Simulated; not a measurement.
# Cl2Zr2Br, r2SCAN: a self-consistent calculation at fixed positions

Program: an electronic-structure code (development build), plane waves with its own PAW datasets. The cell is a crystal's, with a point defect. It was generated, and needn't be a real material.

## Input

Lengths are in Å, energies in eV and positions fractional. Keys for the starting density, mixing and convergence are left out.

```yaml
crystal:
  lattice:
    - [1.807266, 3.301462, 0.044416]
    - [-1.83626, 3.318202, -0.001206]
    - [0.128558, -2.141542, 10.14695]
  atoms:
    - { symbol: Cl, position: [0.372751, 0.36359, 0.115481] }
    - { symbol: Cl, position: [0.638632, 0.622249, 0.886672] }
    - { symbol: Zr, position: [0.138036, 0.132146, 0.383457] }
    - { symbol: Zr, position: [0.883875, 0.86915, 0.627118] }
    - { symbol: Br, position: [0.031466, 0.043909, 0.091329] }
kpoints:
  mp_grid: { grid: [6, 6, 2], shift: [0.0, 0.0, 0.0] }
magnetization:
  spin_polarized: false
scf:
  occupations: { method: fermi_dirac }
  lower_state_search: "off"
hamiltonian:
  pseudopotentials: { kind: paw }
  xc: r2scan
basis:
  ecutwfc: 500
```

## Result

- Free energy: -13344.9691 eV per cell, -2668.9938 eV per atom (its zero depends on the PAW datasets)
- Energy extrapolated to zero smearing: -13344.9042 eV per cell
- Valence electrons: 45
- k-points at the start of the run: 40
- Spin: not polarised

Electrons near each atom are the smooth valence density's integral over a sphere (radii in Å: Cl 1.28, Zr 1.40, Br 1.40). The spheres may overlap, only waves up to 11 Å⁻¹ are summed, and the values aren't ionic charges.

| Atom | Electrons |
|---|---|
| Cl 1 | 6.70 |
| Cl 2 | 6.18 |
| Zr 3 | 9.72 |
| Zr 4 | 9.64 |
| Br 5 | 6.72 |

Long-wave Fourier components of the smooth valence density, as its integral over the cell times exp(-iG·r), in electrons:

| h k l | d, Å | Re | Im |
|---|---|---|---|
| 0 0 1 | 10.158 | -0.70 | -2.97 |
| 0 0 2 | 5.079 | 4.63 | -4.44 |
| 0 0 3 | 3.386 | 3.23 | -3.86 |
| 1 1 -1 | 3.286 | 6.98 | -0.17 |
| 1 1 0 | 3.243 | 1.43 | -1.57 |
| 0 1 0 | 3.181 | 6.15 | -1.09 |
| 1 0 0 | 3.171 | 6.57 | -0.98 |
| 0 1 -1 | 3.145 | 2.74 | 1.03 |
| 1 0 -1 | 3.095 | 2.43 | 1.24 |
| 1 1 -2 | 3.021 | -16.4 | 1.77 |
| 1 0 1 | 2.963 | -16.1 | -0.52 |
| 0 1 1 | 2.938 | -16.1 | -1.93 |
| 1 1 1 | 2.925 | -1.84 | -1.59 |
| 0 1 -2 | 2.854 | -1.94 | 1.76 |

This state isn't known to be the ground state.
